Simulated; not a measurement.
# KF6RuRb2, BLYP: a self-consistent calculation at fixed positions

Program: an electronic-structure code (development build), plane waves with its own PAW datasets. The cell is a known structure type with other elements put in, at an estimated volume. It was generated, and needn't be a real material.

## Input

Lengths are in Å, energies in eV and positions fractional. Keys for the starting density, mixing and convergence are left out.

```yaml
crystal:
  lattice:
    - [0.0, 4.39072859, 4.39072859]
    - [4.39072859, 0.0, 4.39072859]
    - [4.39072859, 4.39072859, 0.0]
  atoms:
    - { symbol: K, position: [0.5, 0.5, 0.5] }
    - { symbol: F, position: [0.776, 0.224, 0.224] }
    - { symbol: F, position: [0.224, 0.776, 0.224] }
    - { symbol: F, position: [0.224, 0.776, 0.776] }
    - { symbol: F, position: [0.776, 0.224, 0.776] }
    - { symbol: F, position: [0.224, 0.224, 0.776] }
    - { symbol: F, position: [0.776, 0.776, 0.224] }
    - { symbol: Ru, position: [0.0, 0.0, 0.0] }
    - { symbol: Rb, position: [0.25, 0.25, 0.25] }
    - { symbol: Rb, position: [0.75, 0.75, 0.75] }
kpoints:
  mp_grid: { grid: [4, 4, 4], shift: [0.0, 0.0, 0.0] }
magnetization:
  spin_polarized: false
scf:
  occupations: { method: fermi_dirac, width: 0.0585 }
  lower_state_search: "off"
hamiltonian:
  pseudopotentials: { kind: paw }
  xc: blyp
basis:
  ecutwfc: 420
```

## Result

- Free energy: -18867.6043 eV per cell, -1886.7604 eV per atom (its zero depends on the PAW datasets)
- Energy extrapolated to zero smearing: -18867.5301 eV per cell
- Valence electrons: 85
- k-points at the start of the run: 8
- Spin: not polarised

Electrons near each atom are the smooth valence density's integral over a sphere (radii in Å: K 1.40, F 0.96, Ru 1.40, Rb 1.40). The spheres may overlap, only waves up to 11 Å⁻¹ are summed, and the values aren't ionic charges.

| Atom | Electrons |
|---|---|
| K 1 | 7.99 |
| F 2 | 6.73 |
| F 3 | 6.73 |
| F 4 | 6.73 |
| F 5 | 6.73 |
| F 6 | 6.73 |
| F 7 | 6.73 |
| Ru 8 | 15.66 |
| Rb 9 | 7.44 |
| Rb 10 | 7.44 |

Long-wave Fourier components of the smooth valence density, as its integral over the cell times exp(-iG·r), in electrons:

| h k l | d, Å | Re | Im |
|---|---|---|---|
| 0 0 1 | 5.070 | 12.2 | 0.00 |
| 0 1 0 | 5.070 | 12.2 | 0.00 |
| 1 0 0 | 5.070 | 12.2 | 0.00 |
| 1 1 1 | 5.070 | 12.2 | 0.00 |
| 0 1 1 | 4.391 | 20.2 | 0.00 |
| 1 0 1 | 4.391 | 20.2 | 0.00 |
| 1 1 0 | 4.391 | 20.2 | 0.00 |
| 0 1 -1 | 3.105 | 13.7 | 0.00 |
| 1 0 -1 | 3.105 | 13.7 | 0.00 |
| 1 1 2 | 3.105 | 13.7 | 0.00 |
| 1 -1 0 | 3.105 | 13.7 | 0.00 |
| 1 2 1 | 3.105 | 13.7 | 0.00 |
| 2 1 1 | 3.105 | 13.7 | 0.00 |
| 0 1 2 | 2.648 | 2.48 | 0.00 |

This state isn't known to be the ground state.
